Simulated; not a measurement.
# In4Au2Ca2, PBE: a self-consistent calculation at fixed positions

Program: an electronic-structure code (development build), plane waves with its own PAW datasets. The cell is strained, with displaced atoms. It was generated, and needn't be a real material.

## Input

Lengths are in Å, energies in eV and positions fractional. Keys for the starting density, mixing and convergence are left out.

```yaml
crystal:
  lattice:
    - [4.596462, 0.036981, -0.058996]
    - [2.254682, -5.490643, 0.015883]
    - [0.098211, 0.064152, -7.698134]
  atoms:
    - { symbol: In, position: [0.429597, 0.255659, 0.944133] }
    - { symbol: In, position: [0.604286, 0.754035, 0.471316] }
    - { symbol: In, position: [0.620291, 0.70778, 0.053121] }
    - { symbol: In, position: [0.381365, 0.256029, 0.539844] }
    - { symbol: Au, position: [0.788164, 0.402408, 0.739588] }
    - { symbol: Au, position: [0.212543, 0.589845, 0.259163] }
    - { symbol: Ca, position: [0.101681, 0.886143, 0.742051] }
    - { symbol: Ca, position: [0.945385, 0.153553, 0.258961] }
kpoints:
  mp_grid: { grid: [4, 3, 3], shift: [0.0, 0.0, 0.5] }
magnetization:
  spin_polarized: false
scf:
  occupations: { method: fermi_dirac }
  lower_state_search: "off"
hamiltonian:
  pseudopotentials: { kind: paw }
  xc: pbe
basis:
  ecutwfc: 420
```

## Result

- Free energy: -52327.3475 eV per cell, -6540.9184 eV per atom (its zero depends on the PAW datasets)
- Energy extrapolated to zero smearing: -52327.2995 eV per cell
- Valence electrons: 110
- k-points at the start of the run: 19
- Spin: not polarised

Electrons near each atom are the smooth valence density's integral over a sphere (radii in Å: In 1.40, Au 1.40, Ca 1.40). The spheres may overlap, only waves up to 11 Å⁻¹ are summed, and the values aren't ionic charges.

| Atom | Electrons |
|---|---|
| In 1 | 11.49 |
| In 2 | 11.52 |
| In 3 | 11.46 |
| In 4 | 11.55 |
| Au 5 | 17.92 |
| Au 6 | 17.86 |
| Ca 7 | 8.47 |
| Ca 8 | 8.41 |

Long-wave Fourier components of the smooth valence density, as its integral over the cell times exp(-iG·r), in electrons:

| h k l | d, Å | Re | Im |
|---|---|---|---|
| 0 0 1 | 7.696 | -3.94 | 0.99 |
| 0 1 0 | 5.508 | -19.9 | -2.37 |
| 0 1 -1 | 4.514 | -18.5 | -2.61 |
| 0 1 1 | 4.445 | 15.1 | 2.17 |
| 1 0 0 | 4.264 | -11.1 | -0.07 |
| 1 1 0 | 4.217 | 2.28 | -3.19 |
| 0 0 2 | 3.848 | -10.5 | -1.06 |
| 1 0 1 | 3.778 | -16.4 | 0.85 |
| 1 1 1 | 3.725 | 15.9 | 2.32 |
| 1 0 -1 | 3.684 | 13.4 | 4.51 |
| 1 1 -1 | 3.672 | -10.6 | -0.71 |
| 0 1 -2 | 3.179 | 8.15 | 0.51 |
| 0 1 2 | 3.131 | 13.1 | 3.20 |
| 1 0 2 | 2.900 | -30.8 | 2.45 |

This state isn't known to be the ground state.
